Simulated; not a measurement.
# GeSrP2O8, PBE: a self-consistent calculation at fixed positions

Program: an electronic-structure code (development build), plane waves with its own PAW datasets. The cell is strained, with displaced atoms. It was generated, and needn't be a real material.

## Input

Lengths are in Å, energies in eV and positions fractional. Keys for the starting density, mixing and convergence are left out.

```yaml
crystal:
  lattice:
    - [3.864274, 2.452946, -0.080155]
    - [3.919934, -2.539299, -0.09027]
    - [0.674636, -0.020355, -7.211323]
  atoms:
    - { symbol: Ge, position: [0.987751, 0.014742, 0.994642] }
    - { symbol: Sr, position: [0.972141, 0.028772, 0.488714] }
    - { symbol: P, position: [0.373944, 0.331688, 0.792277] }
    - { symbol: P, position: [0.600385, 0.645753, 0.209222] }
    - { symbol: O, position: [0.257847, 0.216817, 0.959784] }
    - { symbol: O, position: [0.773125, 0.749181, 0.055563] }
    - { symbol: O, position: [0.286744, 0.318493, 0.60909] }
    - { symbol: O, position: [0.690399, 0.673055, 0.39526] }
    - { symbol: O, position: [0.73445, 0.210036, 0.830355] }
    - { symbol: O, position: [0.797039, 0.244259, 0.181086] }
    - { symbol: O, position: [0.291813, 0.736192, 0.194248] }
    - { symbol: O, position: [0.228814, 0.731198, 0.793677] }
kpoints:
  mp_grid: { grid: [4, 4, 3], shift: [0.5, 0.5, 0.5] }
magnetization:
  spin_polarized: false
scf:
  occupations: { method: fermi_dirac, width: 0.0141 }
  lower_state_search: "off"
hamiltonian:
  pseudopotentials: { kind: paw }
  xc: pbe
basis:
  ecutwfc: 420
```

## Result

- Free energy: -13893.3283 eV per cell, -1157.7774 eV per atom (its zero depends on the PAW datasets)
- Energy extrapolated to zero smearing: -13893.3283 eV per cell
- Valence electrons: 82
- k-points at the start of the run: 24
- Spin: not polarised

Electrons near each atom are the smooth valence density's integral over a sphere (radii in Å: Ge 1.40, Sr 1.40, P 1.39, O 0.95). The spheres may overlap, only waves up to 11 Å⁻¹ are summed, and the values aren't ionic charges.

| Atom | Electrons |
|---|---|
| Ge 1 | 15.20 |
| Sr 2 | 8.02 |
| P 3 | 10.30 |
| P 4 | 11.22 |
| O 5 | 6.10 |
| O 6 | 6.06 |
| O 7 | 5.98 |
| O 8 | 5.95 |
| O 9 | 6.11 |
| O 10 | 5.93 |
| O 11 | 6.22 |
| O 12 | 5.80 |

Long-wave Fourier components of the smooth valence density, as its integral over the cell times exp(-iG·r), in electrons:

| h k l | d, Å | Re | Im |
|---|---|---|---|
| 0 0 1 | 7.195 | 17.1 | -0.65 |
| 0 1 0 | 4.236 | 11.1 | -2.14 |
| 1 0 0 | 4.153 | 10.9 | 1.41 |
| 1 1 0 | 3.867 | 18.1 | -0.37 |
| 0 1 1 | 3.760 | 20.8 | -0.05 |
| 1 0 1 | 3.692 | 18.9 | 1.47 |
| 0 0 2 | 3.597 | 8.58 | 0.46 |
| 1 1 1 | 3.582 | -4.39 | -0.20 |
| 0 1 -1 | 3.550 | -2.40 | -2.73 |
| 1 0 -1 | 3.508 | -4.85 | 0.70 |
| 1 1 -1 | 3.254 | 19.3 | 1.52 |
| 0 1 2 | 2.836 | 13.8 | -1.40 |
| 1 0 2 | 2.802 | 10.8 | 3.05 |
| 1 1 2 | 2.799 | -4.47 | 1.05 |

This state isn't known to be the ground state.
